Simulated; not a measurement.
# Cl12Cs4Pb4, PBE: a self-consistent calculation at fixed positions

Program: an electronic-structure code (development build), plane waves with its own PAW datasets. The cell is strained, with displaced atoms. It was generated, and needn't be a real material.

## Input

Lengths are in Å, energies in eV and positions fractional. Keys for the starting density, mixing and convergence are left out.

```yaml
crystal:
  lattice:
    - [10.820873, -0.151574, -0.135479]
    - [-0.151574, 11.001849, -0.000875]
    - [-0.067739, -0.000438, 5.429542]
  atoms:
    - { symbol: Cl, position: [0.011988, 0.239612, 0.520455] }
    - { symbol: Cl, position: [0.990212, 0.769736, 0.488397] }
    - { symbol: Cl, position: [0.504695, 0.252866, 0.507722] }
    - { symbol: Cl, position: [0.517091, 0.741172, 0.489281] }
    - { symbol: Cl, position: [0.231542, 0.999939, 0.481581] }
    - { symbol: Cl, position: [0.267128, 0.494662, 0.492882] }
    - { symbol: Cl, position: [0.745017, 0.001641, 0.503829] }
    - { symbol: Cl, position: [0.750609, 0.483505, 0.499694] }
    - { symbol: Cl, position: [0.245973, 0.243128, 0.981369] }
    - { symbol: Cl, position: [0.242331, 0.754939, 0.00542] }
    - { symbol: Cl, position: [0.748968, 0.250083, 0.998987] }
    - { symbol: Cl, position: [0.734289, 0.755018, 0.997496] }
    - { symbol: Cs, position: [0.00466, 0.016444, 0.015909] }
    - { symbol: Cs, position: [0.011301, 0.489349, 0.981887] }
    - { symbol: Cs, position: [0.495037, 0.004013, 0.015167] }
    - { symbol: Cs, position: [0.513209, 0.495231, 0.010485] }
    - { symbol: Pb, position: [0.249061, 0.258043, 0.48783] }
    - { symbol: Pb, position: [0.269069, 0.764255, 0.522334] }
    - { symbol: Pb, position: [0.775112, 0.261995, 0.469493] }
    - { symbol: Pb, position: [0.741699, 0.741432, 0.513084] }
kpoints:
  mp_grid: { grid: [2, 2, 4], shift: [0.5, 0.5, 0.0] }
magnetization:
  spin_polarized: false
scf:
  occupations: { method: methfessel_paxton, width: 0.0208 }
  lower_state_search: "off"
hamiltonian:
  pseudopotentials: { kind: paw }
  xc: pbe
basis:
  ecutwfc: 420
```

## Result

- Free energy: -83290.5964 eV per cell, -4164.5298 eV per atom (its zero depends on the PAW datasets)
- Energy extrapolated to zero smearing: -83290.5964 eV per cell
- Valence electrons: 176
- k-points at the start of the run: 8
- Spin: not polarised

Electrons near each atom are the smooth valence density's integral over a sphere (radii in Å: Cl 1.28, Cs 1.40, Pb 1.40). The spheres may overlap, only waves up to 11 Å⁻¹ are summed, and the values aren't ionic charges.

| Atom | Electrons |
|---|---|
| Cl 1 | 6.30 |
| Cl 2 | 6.21 |
| Cl 3 | 6.21 |
| Cl 4 | 6.31 |
| Cl 5 | 6.24 |
| Cl 6 | 6.23 |
| Cl 7 | 6.20 |
| Cl 8 | 6.29 |
| Cl 9 | 6.25 |
| Cl 10 | 6.24 |
| Cl 11 | 6.25 |
| Cl 12 | 6.25 |
| Cs 13 | 6.68 |
| Cs 14 | 6.67 |
| Cs 15 | 6.67 |
| Cs 16 | 6.68 |
| Pb 17 | 11.99 |
| Pb 18 | 11.91 |
| Pb 19 | 12.03 |
| Pb 20 | 12.01 |

Long-wave Fourier components of the smooth valence density, as its integral over the cell times exp(-iG·r), in electrons:

| h k l | d, Å | Re | Im |
|---|---|---|---|
| 0 1 0 | 10.999 | 0.42 | -2.86 |
| 1 0 0 | 10.815 | -0.43 | 0.46 |
| 1 -1 0 | 7.821 | 3.85 | 2.43 |
| 1 1 0 | 7.607 | 1.51 | -7.92 |
| 0 2 0 | 5.499 | -42.7 | 5.08 |
| 0 0 1 | 5.428 | -42.6 | -1.40 |
| 2 0 0 | 5.408 | -41.9 | -1.28 |
| 1 -2 0 | 4.958 | -1.12 | -1.59 |
| 2 -1 0 | 4.907 | -1.22 | -0.42 |
| 1 0 -1 | 4.901 | -1.20 | -1.72 |
| 0 1 -1 | 4.869 | 3.48 | 0.87 |
| 0 1 1 | 4.866 | -1.78 | -1.75 |
| 1 2 0 | 4.848 | 1.42 | -0.33 |
| 1 0 1 | 4.804 | 1.27 | -0.10 |

This state isn't known to be the ground state.
